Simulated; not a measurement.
# BaRuY2O5, r2SCAN: a self-consistent calculation at fixed positions

Program: an electronic-structure code (development build), plane waves with its own PAW datasets. The cell is a slab in vacuum. It was generated, and needn't be a real material.

## Input

Lengths are in Å, energies in eV and positions fractional. Keys for the starting density, mixing and convergence are left out.

```yaml
crystal:
  lattice:
    - [6.687925, 0.0, 0.0]
    - [-3.115579, -6.008108, 0.0]
    - [0.0, 0.0, 19.44994125]
  atoms:
    - { symbol: Ba, position: [0.737337, 0.73975, 0.56206771] }
    - { symbol: Ru, position: [0.242146, 0.25014, 0.56298069] }
    - { symbol: "Y", position: [0.19388, 0.599721, 0.48209054] }
    - { symbol: "Y", position: [0.591948, 0.175995, 0.47866492] }
    - { symbol: O, position: [0.217582, 0.925382, 0.52119522] }
    - { symbol: O, position: [0.862942, 0.563798, 0.44107899] }
    - { symbol: O, position: [0.552964, 0.840885, 0.43701932] }
    - { symbol: O, position: [0.918634, 0.207038, 0.5149144] }
    - { symbol: O, position: [0.377996, 0.37993, 0.48190198] }
kpoints:
  mp_grid: { grid: [3, 3, 1], shift: [0.0, 0.5, 0.0] }
magnetization:
  spin_polarized: false
scf:
  occupations: { method: cold, width: 0.2319 }
  lower_state_search: "off"
hamiltonian:
  pseudopotentials: { kind: paw }
  xc: r2scan
efield:
  axis: 3
  dipole_correction: true
basis:
  ecutwfc: 500
```

## Result

- Free energy: -22418.6263 eV per cell, -2490.9585 eV per atom (its zero depends on the PAW datasets)
- Energy extrapolated to zero smearing: -22418.6365 eV per cell
- Valence electrons: 78
- k-points at the start of the run: 5
- Spin: not polarised

Electrons near each atom are the smooth valence density's integral over a sphere (radii in Å: Ba 1.40, Ru 1.40, Y 1.40, O 0.95). The spheres may overlap, only waves up to 11 Å⁻¹ are summed, and the values aren't ionic charges.

| Atom | Electrons |
|---|---|
| Ba 1 | 7.31 |
| Ru 2 | 15.17 |
| Y 3 | 8.88 |
| Y 4 | 8.82 |
| O 5 | 5.56 |
| O 6 | 5.52 |
| O 7 | 5.53 |
| O 8 | 5.57 |
| O 9 | 5.70 |

Long-wave Fourier components of the smooth valence density, as its integral over the cell times exp(-iG·r), in electrons:

| h k l | d, Å | Re | Im |
|---|---|---|---|
| 0 0 1 | 19.450 | -73.7 | 3.10 |
| 0 0 2 | 9.725 | 62.0 | -4.92 |
| 0 0 3 | 6.483 | -45.9 | 4.85 |
| 0 1 0 | 6.008 | -3.37 | -8.88 |
| 1 0 0 | 5.937 | -3.74 | -10.5 |
| 1 -1 0 | 5.748 | 6.17 | 1.50 |
| 0 1 1 | 5.740 | 7.95 | 10.8 |
| 0 1 -1 | 5.740 | -1.74 | 6.76 |
| 1 0 1 | 5.678 | 8.37 | 12.6 |
| 1 0 -1 | 5.678 | -1.54 | 7.85 |
| 1 -1 1 | 5.513 | -4.78 | 8.20 |
| 1 -1 -1 | 5.513 | -4.87 | -11.0 |
| 0 1 2 | 5.111 | -11.1 | -12.3 |
| 0 1 -2 | 5.111 | 6.24 | -4.48 |

This state isn't known to be the ground state.
